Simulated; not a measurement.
# Cu9Sb3Se12, a composed functional: a self-consistent calculation at fixed positions

Program: an electronic-structure code (development build), plane waves with its own PAW datasets. The cell is a slab in vacuum. It was generated, and needn't be a real material.

## Input

Lengths are in Å, energies in eV and positions fractional. Keys for the starting density, mixing and convergence are left out.

```yaml
crystal:
  lattice:
    - [7.055304, 0.0, 0.0]
    - [2.268702, 4.995905, 0.0]
    - [0.0, 0.0, 24.919724]
  atoms:
    - { symbol: Cu, position: [0.261482, 0.349195, 0.137579] }
    - { symbol: Cu, position: [0.669671, 0.094117, 0.343952] }
    - { symbol: Cu, position: [0.034196, 0.953324, 0.55429] }
    - { symbol: Sb, position: [0.059037, 0.966924, 0.038373] }
    - { symbol: Sb, position: [0.464016, 0.747231, 0.247983] }
    - { symbol: Sb, position: [0.81382, 0.595529, 0.442755] }
    - { symbol: Se, position: [0.558363, 0.432888, 0.161804] }
    - { symbol: Se, position: [0.958803, 0.228119, 0.370774] }
    - { symbol: Se, position: [0.326831, 0.015252, 0.57849] }
    - { symbol: Se, position: [0.770254, 0.395344, 0.011445] }
    - { symbol: Se, position: [0.151315, 0.15801, 0.221413] }
    - { symbol: Se, position: [0.541188, 0.97505, 0.422038] }
    - { symbol: Se, position: [0.373907, 0.041658, 0.069542] }
    - { symbol: Se, position: [0.76724, 0.839398, 0.271516] }
    - { symbol: Se, position: [0.147823, 0.647789, 0.473773] }
    - { symbol: Se, position: [0.958263, 0.750939, 0.122803] }
    - { symbol: Se, position: [0.352614, 0.537236, 0.316378] }
    - { symbol: Se, position: [0.737475, 0.339474, 0.526813] }
    - { symbol: Cu, position: [0.706854, 0.665057, 0.07718] }
    - { symbol: Cu, position: [0.044915, 0.438562, 0.297198] }
    - { symbol: Cu, position: [0.447012, 0.248575, 0.490868] }
    - { symbol: Cu, position: [0.83705, 0.061067, 0.192613] }
    - { symbol: Cu, position: [0.252718, 0.828816, 0.398641] }
    - { symbol: Cu, position: [0.600753, 0.651432, 0.594547] }
kpoints:
  mp_grid: { grid: [3, 4, 1], shift: [0.0, 0.0, 0.0] }
magnetization:
  spin_polarized: false
scf:
  occupations: { method: cold, width: 0.0211 }
  lower_state_search: "off"
hamiltonian:
  pseudopotentials: { kind: paw }
  xc: { exchange: { slater: 0.76, rpbe: 0.24 }, correlation: lda }
basis:
  ecutwfc: 420
```

## Result

- Free energy: -143365.8414 eV per cell, -5973.5767 eV per atom (its zero depends on the PAW datasets)
- Energy extrapolated to zero smearing: -143365.8412 eV per cell
- Valence electrons: 408
- k-points at the start of the run: 7
- Spin: not polarised

Electrons near each atom are the smooth valence density's integral over a sphere (radii in Å: Cu 1.40, Sb 1.40, Se 1.40). The spheres may overlap, only waves up to 11 Å⁻¹ are summed, and the values aren't ionic charges.

| Atom | Electrons |
|---|---|
| Cu 1 | 18.64 |
| Cu 2 | 18.70 |
| Cu 3 | 18.46 |
| Sb 4 | 13.09 |
| Sb 5 | 13.27 |
| Sb 6 | 13.29 |
| Se 7 | 15.02 |
| Se 8 | 15.10 |
| Se 9 | 15.08 |
| Se 10 | 15.15 |
| Se 11 | 15.09 |
| Se 12 | 15.47 |
| Se 13 | 15.08 |
| Se 14 | 15.28 |
| Se 15 | 15.08 |
| Se 16 | 15.15 |
| Se 17 | 15.17 |
| Se 18 | 15.09 |
| Cu 19 | 18.81 |
| Cu 20 | 18.69 |
| Cu 21 | 18.65 |
| Cu 22 | 18.64 |
| Cu 23 | 18.52 |
| Cu 24 | 18.54 |

Long-wave Fourier components of the smooth valence density, as its integral over the cell times exp(-iG·r), in electrons:

| h k l | d, Å | Re | Im |
|---|---|---|---|
| 0 0 1 | 24.920 | -73.2 | -183 |
| 0 0 2 | 12.460 | 50.4 | -43.2 |
| 0 0 3 | 8.307 | -23.7 | -13.9 |
| 1 0 0 | 6.424 | -3.71 | 13.8 |
| 0 0 4 | 6.230 | -4.29 | -56.7 |
| 1 0 1 | 6.221 | 22.4 | 2.81 |
| 1 0 -1 | 6.221 | 15.2 | 27.1 |
| 1 0 2 | 5.710 | -5.13 | 11.1 |
| 1 0 -2 | 5.710 | -13.2 | -2.23 |
| 1 1 0 | 5.094 | 4.10 | -20.2 |
| 1 0 3 | 5.082 | 1.02 | 17.0 |
| 1 0 -3 | 5.082 | 10.2 | 13.6 |
| 0 1 0 | 4.996 | 16.9 | 2.25 |
| 1 1 1 | 4.991 | 10.6 | 8.35 |

This state isn't known to be the ground state.
